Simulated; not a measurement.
# PdCd, PBE: a self-consistent calculation at fixed positions

Program: an electronic-structure code (development build), plane waves with its own PAW datasets. The cell is a known structure type with other elements put in, at an estimated volume. It was generated, and needn't be a real material.

## Input

Lengths are in Å, energies in eV and positions fractional. Keys for the starting density, mixing and convergence are left out.

```yaml
crystal:
  lattice:
    - [3.366423, 0.0, 0.0]
    - [0.0, 3.366423, 0.0]
    - [0.0, 0.0, 3.366423]
  atoms:
    - { symbol: Pd, position: [0.0, 0.0, 0.0] }
    - { symbol: Cd, position: [0.5, 0.5, 0.5] }
kpoints:
  mp_grid: { grid: [5, 5, 5], shift: [0.5, 0.5, 0.5] }
magnetization:
  spin_polarized: false
scf:
  occupations: { method: methfessel_paxton, width: 0.0187 }
  lower_state_search: "off"
hamiltonian:
  pseudopotentials: { kind: paw }
  xc: pbe
basis:
  ecutwfc: 420
```

## Result

- Free energy: -15228.0197 eV per cell, -7614.0099 eV per atom (its zero depends on the PAW datasets)
- Energy extrapolated to zero smearing: -15228.0195 eV per cell
- Valence electrons: 38
- k-points at the start of the run: 10
- Spin: not polarised

Electrons near each atom are the smooth valence density's integral over a sphere (radii in Å: Pd 1.40, Cd 1.40). The spheres may overlap, only waves up to 11 Å⁻¹ are summed, and the values aren't ionic charges.

| Atom | Electrons |
|---|---|
| Pd 1 | 17.14 |
| Cd 2 | 18.72 |

Long-wave Fourier components of the smooth valence density, as its integral over the cell times exp(-iG·r), in electrons:

| h k l | d, Å | Re | Im |
|---|---|---|---|
| 0 0 1 | 3.366 | -1.76 | 0.00 |
| 0 1 0 | 3.366 | -1.76 | 0.00 |
| 1 0 0 | 3.366 | -1.76 | 0.00 |
| 0 1 1 | 2.380 | 20.5 | 0.00 |
| 0 1 -1 | 2.380 | 20.5 | 0.00 |
| 1 0 1 | 2.380 | 20.5 | 0.00 |
| 1 0 -1 | 2.380 | 20.5 | 0.00 |
| 1 1 0 | 2.380 | 20.5 | 0.00 |
| 1 -1 0 | 2.380 | 20.5 | 0.00 |
| 1 1 1 | 1.944 | -1.82 | 0.00 |
| 1 1 -1 | 1.944 | -1.82 | 0.00 |
| 1 -1 1 | 1.944 | -1.82 | 0.00 |
| 1 -1 -1 | 1.944 | -1.82 | 0.00 |
| 0 0 2 | 1.683 | 12.8 | 0.00 |

This state isn't known to be the ground state.
